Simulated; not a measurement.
# Pb2Br2O8, PBEsol: a self-consistent calculation at fixed positions

Program: an electronic-structure code (development build), plane waves with its own PAW datasets. The cell is a known structure type with other elements put in, at an estimated volume. It was generated, and needn't be a real material.

## Input

Lengths are in Å, energies in eV and positions fractional. Keys for the starting density, mixing and convergence are left out.

```yaml
crystal:
  lattice:
    - [0.0, 5.727185, 0.0]
    - [5.727185, 0.0, 0.0]
    - [2.863593, 2.863593, -6.294598]
  atoms:
    - { symbol: Pb, position: [0.875, 0.625, 0.75] }
    - { symbol: Pb, position: [0.125, 0.375, 0.25] }
    - { symbol: Br, position: [0.375, 0.125, 0.75] }
    - { symbol: Br, position: [0.625, 0.875, 0.25] }
    - { symbol: O, position: [0.15252, 0.2735, 0.91504] }
    - { symbol: O, position: [0.7735, 0.93244, 0.41504] }
    - { symbol: O, position: [0.43244, 0.81146, 0.91504] }
    - { symbol: O, position: [0.31146, 0.65252, 0.41504] }
    - { symbol: O, position: [0.84748, 0.7265, 0.08496] }
    - { symbol: O, position: [0.2265, 0.06756, 0.58496] }
    - { symbol: O, position: [0.56756, 0.18854, 0.08496] }
    - { symbol: O, position: [0.68854, 0.34748, 0.58496] }
kpoints:
  mp_grid: { grid: [4, 4, 3], shift: [0.0, 0.0, 0.5] }
magnetization:
  spin_polarized: false
scf:
  occupations: { method: fermi_dirac, width: 0.1161 }
  lower_state_search: "off"
hamiltonian:
  pseudopotentials: { kind: paw }
  xc: pbesol
basis:
  ecutwfc: 420
```

## Result

- Free energy: -33448.9029 eV per cell, -2787.4086 eV per atom (its zero depends on the PAW datasets)
- Energy extrapolated to zero smearing: -33448.7919 eV per cell
- Valence electrons: 90
- k-points at the start of the run: 26
- Spin: not polarised

Electrons near each atom are the smooth valence density's integral over a sphere (radii in Å: Pb 1.40, Br 1.40, O 0.95). The spheres may overlap, only waves up to 11 Å⁻¹ are summed, and the values aren't ionic charges.

| Atom | Electrons |
|---|---|
| Pb 1 | 11.66 |
| Pb 2 | 11.66 |
| Br 3 | 6.85 |
| Br 4 | 6.85 |
| O 5 | 5.49 |
| O 6 | 5.49 |
| O 7 | 5.49 |
| O 8 | 5.49 |
| O 9 | 5.49 |
| O 10 | 5.49 |
| O 11 | 5.49 |
| O 12 | 5.49 |

Long-wave Fourier components of the smooth valence density, as its integral over the cell times exp(-iG·r), in electrons:

| h k l | d, Å | Re | Im |
|---|---|---|---|
| 0 1 0 | 5.213 | -2.30 | 0.00 |
| 0 1 1 | 5.213 | -2.30 | 0.00 |
| 1 0 0 | 5.213 | 2.30 | 0.00 |
| 1 0 1 | 5.213 | -2.30 | 0.00 |
| 1 -1 1 | 3.406 | 24.0 | 0.00 |
| 1 -1 -1 | 3.406 | -24.0 | 0.00 |
| 1 1 0 | 3.406 | -24.0 | 0.00 |
| 1 1 2 | 3.406 | 24.0 | 0.00 |
| 0 1 2 | 3.385 | 0.49 | 0.00 |
| 1 0 -1 | 3.385 | 0.49 | 0.00 |
| 0 1 -1 | 3.385 | 0.49 | 0.00 |
| 1 0 2 | 3.385 | -0.49 | 0.00 |
| 0 0 2 | 3.147 | -3.40 | 0.00 |
| 0 2 1 | 2.864 | -1.10 | 0.00 |

This state isn't known to be the ground state.
